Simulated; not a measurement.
# Rb, r2SCAN: a self-consistent calculation at fixed positions

Program: an electronic-structure code (development build), plane waves with its own PAW datasets. The cell is a known structure type with other elements put in, then strained and with its atoms displaced. It was generated, and needn't be a real material.

## Input

Lengths are in Å, energies in eV and positions fractional. Keys for the starting density, mixing and convergence are left out.

```yaml
crystal:
  lattice:
    - [0.001106, 3.151783, 3.150457]
    - [3.157791, -0.009707, 3.16127]
    - [3.171256, 3.176061, -0.023172]
  atoms:
    - { symbol: Rb, position: [0.109268, 0.973923, 0.959999] }
kpoints:
  mp_grid: { grid: [5, 5, 5], shift: [0.0, 0.5, 0.5] }
magnetization:
  spin_polarized: false
scf:
  occupations: { method: fermi_dirac, width: 0.0307 }
  lower_state_search: "off"
hamiltonian:
  pseudopotentials: { kind: paw }
  xc: r2scan
basis:
  ecutwfc: 500
```

## Result

- Free energy: -3277.8233 eV per cell, -3277.8233 eV per atom (its zero depends on the PAW datasets)
- Energy extrapolated to zero smearing: -3277.8219 eV per cell
- Valence electrons: 9
- k-points at the start of the run: 63
- Spin: not polarised

Electrons near each atom are the smooth valence density's integral over a sphere (radii in Å: Rb 1.40). The spheres may overlap, only waves up to 11 Å⁻¹ are summed, and the values aren't ionic charges.

| Atom | Electrons |
|---|---|
| Rb 1 | 7.45 |

Long-wave Fourier components of the smooth valence density, as its integral over the cell times exp(-iG·r), in electrons:

| h k l | d, Å | Re | Im |
|---|---|---|---|
| 0 0 1 | 3.680 | 4.97 | 1.28 |
| 0 1 0 | 3.659 | 5.04 | 0.83 |
| 1 1 1 | 3.644 | 4.90 | -1.36 |
| 1 0 0 | 3.643 | 3.93 | -3.23 |
| 1 0 1 | 3.169 | 4.04 | -1.88 |
| 1 1 0 | 3.167 | 3.86 | -2.22 |
| 0 1 1 | 3.164 | 4.07 | 1.79 |
| 0 1 -1 | 2.252 | 2.55 | -0.22 |
| 1 1 2 | 2.244 | 2.54 | -0.05 |
| 1 0 -1 | 2.243 | 1.50 | -2.04 |
| 1 2 1 | 2.234 | 2.49 | -0.27 |
| 1 -1 0 | 2.234 | 1.65 | -1.89 |
| 2 1 1 | 2.228 | 1.43 | -2.04 |
| 1 0 2 | 1.919 | 1.59 | -0.30 |

This state isn't known to be the ground state.
